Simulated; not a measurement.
# PrMoSe2, LDA: a self-consistent calculation at fixed positions

Program: an electronic-structure code (development build), plane waves with its own PAW datasets. The cell is a known structure type with other elements put in, then strained and with its atoms displaced. It was generated, and needn't be a real material.

## Input

Lengths are in Å, energies in eV and positions fractional. Keys for the starting density, mixing and convergence are left out.

```yaml
crystal:
  lattice:
    - [2.081795, 3.530714, 0.063174]
    - [-1.987965, 3.476542, 0.042568]
    - [0.00459, -2.22949, 7.075313]
  atoms:
    - { symbol: Pr, position: [0.41789, 0.516829, 0.482708], spin: 2, spin_axis: [0.00062, -0.30054, 0.95377] }
    - { symbol: Mo, position: [0.974504, 0.950464, 0.002902], spin: -2, spin_axis: [0.00062, -0.30054, 0.95377] }
    - { symbol: Se, position: [0.229567, 0.295369, 0.715863] }
    - { symbol: Se, position: [0.769021, 0.824923, 0.321181] }
kpoints:
  mp_grid: { grid: [5, 5, 3], shift: [0.5, 0.0, 0.0] }
magnetization:
  noncollinear: true
  spin_orbit: false
scf:
  occupations: { method: fermi_dirac, width: 0.1168 }
hamiltonian:
  pseudopotentials: { kind: paw }
  xc: lda
basis:
  ecutwfc: 420
```

## Result

- Free energy: -22360.3763 eV per cell, -5590.0941 eV per atom (its zero depends on the PAW datasets)
- Energy extrapolated to zero smearing: -22360.1577 eV per cell
- Valence electrons: 59
- k-points at the start of the run: 38
- Spin: spinor wavefunctions
- Total spin moment of the cell: about (-0.1, 1.7, -5.3) μB

Electrons near each atom are the smooth valence density's integral over a sphere (radii in Å: Pr 1.40, Mo 1.40, Se 1.40). The spheres may overlap, only waves up to 11 Å⁻¹ are summed, and the values aren't ionic charges. The spin moments are the program's own, under a smooth weight round each atom that overlaps its neighbours', so an atom can show some of a neighbour's spin and they needn't add up to the total.

| Atom | Electrons | Spin moment (x, y, z), μB |
|---|---|---|
| Pr 1 | 10.85 | -0.04, 0.54, -1.72 |
| Mo 2 | 12.11 | -0.06, 0.69, -2.19 |
| Se 3 | 15.14 | 0.00, 0.01, -0.02 |
| Se 4 | 15.38 | 0.00, 0.01, -0.04 |

Long-wave Fourier components of the smooth valence density, as its integral over the cell times exp(-iG·r), in electrons:

| h k l | d, Å | Re | Im |
|---|---|---|---|
| 0 0 1 | 7.108 | -8.04 | -0.28 |
| 0 0 2 | 3.554 | -2.63 | 5.59 |
| 1 0 0 | 3.524 | 5.74 | -2.01 |
| 1 1 -1 | 3.439 | 3.86 | 1.36 |
| 0 1 0 | 3.437 | 3.63 | 2.58 |
| 1 1 0 | 3.357 | -7.65 | 14.9 |
| 1 0 -1 | 3.352 | -8.31 | 1.37 |
| 0 1 -1 | 3.300 | -7.52 | 7.22 |
| 1 0 1 | 2.993 | 31.5 | 2.19 |
| 0 1 1 | 2.922 | 29.8 | -7.06 |
| 1 1 -2 | 2.887 | 30.7 | 1.96 |
| 1 1 1 | 2.747 | 11.5 | -4.47 |
| 1 0 -2 | 2.701 | 12.3 | 2.34 |
| 0 1 -2 | 2.687 | 12.7 | 2.24 |

This state isn't known to be the ground state. An open f shell has many self-consistent states, and a run often ends in a higher one.
